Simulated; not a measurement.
# Th2Mg4, PBE with spin-orbit coupling: a self-consistent calculation at fixed positions

Program: an electronic-structure code (development build), plane waves with its own PAW datasets. The cell is strained, with displaced atoms. It was generated, and needn't be a real material.

## Input

Lengths are in Å, energies in eV and positions fractional. Keys for the starting density, mixing and convergence are left out.

```yaml
crystal:
  lattice:
    - [-0.009132, 4.270934, 4.249591]
    - [4.380861, -0.067307, 4.307766]
    - [4.359224, 4.307471, -0.045669]
  atoms:
    - { symbol: Th, position: [0.027031, 0.025011, 0.014909] }
    - { symbol: Th, position: [0.160483, 0.266745, 0.267499] }
    - { symbol: Mg, position: [0.643247, 0.662132, 0.625623] }
    - { symbol: Mg, position: [0.137065, 0.652481, 0.609687] }
    - { symbol: Mg, position: [0.609448, 0.607687, 0.09519] }
    - { symbol: Mg, position: [0.653413, 0.115153, 0.657223] }
kpoints:
  mp_grid: { grid: [4, 4, 4], shift: [0.5, 0.5, 0.0] }
magnetization:
  noncollinear: true
  spin_orbit: true
scf:
  occupations: { method: fermi_dirac }
hamiltonian:
  pseudopotentials: { kind: paw_fr }
  xc: pbe
basis:
  ecutwfc: 420
```

## Result

- Free energy: -34308.3638 eV per cell, -5718.0606 eV per atom (its zero depends on the PAW datasets)
- Energy extrapolated to zero smearing: -34308.2710 eV per cell
- Valence electrons: 64
- k-points at the start of the run: 32
- Spin: spinor wavefunctions, with every site's spin moment under 0.01 μB

Electrons near each atom are the smooth valence density's integral over a sphere (radii in Å: Th 1.40, Mg 1.40). The spheres may overlap, only waves up to 11 Å⁻¹ are summed, and the values aren't ionic charges.

| Atom | Electrons |
|---|---|
| Th 1 | 8.51 |
| Th 2 | 8.52 |
| Mg 3 | 8.97 |
| Mg 4 | 8.97 |
| Mg 5 | 9.02 |
| Mg 6 | 9.00 |

Long-wave Fourier components of the smooth valence density, as its integral over the cell times exp(-iG·r), in electrons:

| h k l | d, Å | Re | Im |
|---|---|---|---|
| 0 1 0 | 5.060 | -2.84 | 5.10 |
| 0 0 1 | 5.027 | -3.46 | 5.48 |
| 1 0 0 | 4.969 | 0.44 | 4.92 |
| 1 1 1 | 4.955 | -5.77 | -9.28 |
| 0 1 1 | 4.375 | -3.90 | -0.45 |
| 1 0 1 | 4.322 | -6.10 | -4.44 |
| 1 1 0 | 4.301 | 2.23 | -4.82 |
| 0 1 -1 | 3.086 | 7.68 | -5.09 |
| 1 -1 0 | 3.085 | 7.16 | 4.18 |
| 1 2 1 | 3.071 | 7.09 | 5.80 |
| 1 1 2 | 3.064 | 7.70 | -6.39 |
| 1 0 -1 | 3.063 | 6.93 | 3.34 |
| 2 1 1 | 3.012 | 4.51 | 5.61 |
| 0 2 1 | 2.644 | 18.1 | 5.18 |

This state isn't known to be the ground state.
